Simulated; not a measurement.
# HgC4F6Br, PBE: a self-consistent calculation at fixed positions

Program: an electronic-structure code (development build), plane waves with its own PAW datasets. The cell is a crystal's, with a point defect. It was generated, and needn't be a real material.

## Input

Lengths are in Å, energies in eV and positions fractional. Keys for the starting density, mixing and convergence are left out.

```yaml
crystal:
  lattice:
    - [5.404943, 0.009326, 0.022658]
    - [-1.834385, 6.014269, -0.014403]
    - [-2.28601, -2.577597, 6.177178]
  atoms:
    - { symbol: Hg, position: [0.985294, 0.000813, 0.993023] }
    - { symbol: C, position: [0.21123, 0.137847, 0.800325] }
    - { symbol: C, position: [0.806174, 0.877417, 0.172468] }
    - { symbol: F, position: [0.404446, 0.005523, 0.743738] }
    - { symbol: F, position: [0.612448, 0.001435, 0.254963] }
    - { symbol: C, position: [0.191747, 0.33036, 0.726753] }
    - { symbol: C, position: [0.82585, 0.674854, 0.264173] }
    - { symbol: F, position: [0.334249, 0.41666, 0.609753] }
    - { symbol: F, position: [0.658416, 0.566393, 0.384612] }
    - { symbol: F, position: [0.027335, 0.474569, 0.778068] }
    - { symbol: F, position: [0.980666, 0.557153, 0.223228] }
    - { symbol: Br, position: [0.650397, 0.293813, 0.464792] }
kpoints:
  mp_grid: { grid: [4, 3, 3], shift: [0.5, 0.5, 0.5] }
magnetization:
  spin_polarized: false
scf:
  occupations: { method: fermi_dirac, width: 0.1356 }
  lower_state_search: "off"
hamiltonian:
  pseudopotentials: { kind: paw }
  xc: pbe
basis:
  ecutwfc: 420
```

## Result

- Free energy: -22432.2412 eV per cell, -1869.3534 eV per atom (its zero depends on the PAW datasets)
- Energy extrapolated to zero smearing: -22432.1240 eV per cell
- Valence electrons: 85
- k-points at the start of the run: 18
- Spin: not polarised

Electrons near each atom are the smooth valence density's integral over a sphere (radii in Å: Hg 1.40, C 1.06, F 0.96, Br 1.40). The spheres may overlap, only waves up to 11 Å⁻¹ are summed, and the values aren't ionic charges.

| Atom | Electrons |
|---|---|
| Hg 1 | 18.64 |
| C 2 | 3.84 |
| C 3 | 3.77 |
| F 4 | 6.61 |
| F 5 | 6.68 |
| C 6 | 4.40 |
| C 7 | 4.42 |
| F 8 | 6.76 |
| F 9 | 6.72 |
| F 10 | 6.71 |
| F 11 | 6.83 |
| Br 12 | 6.40 |

Long-wave Fourier components of the smooth valence density, as its integral over the cell times exp(-iG·r), in electrons:

| h k l | d, Å | Re | Im |
|---|---|---|---|
| 0 0 1 | 6.184 | 5.75 | -0.43 |
| 0 1 0 | 5.553 | 6.30 | -5.06 |
| 0 1 -1 | 5.260 | 10.3 | 5.08 |
| 1 0 -1 | 4.859 | -1.22 | -2.14 |
| 1 0 0 | 4.679 | 13.3 | 5.08 |
| 1 -1 0 | 4.621 | 11.6 | -3.17 |
| 1 -1 -1 | 3.895 | 13.6 | 3.88 |
| 1 -1 1 | 3.535 | 5.04 | 4.95 |
| 0 1 1 | 3.514 | 35.3 | 5.13 |
| 1 1 -1 | 3.458 | 3.15 | 2.26 |
| 1 0 -2 | 3.309 | 14.4 | 3.82 |
| 0 1 -2 | 3.294 | 10.7 | -3.24 |
| 1 0 1 | 3.142 | 44.0 | -0.19 |
| 0 0 2 | 3.092 | -11.1 | 1.68 |

This state isn't known to be the ground state.
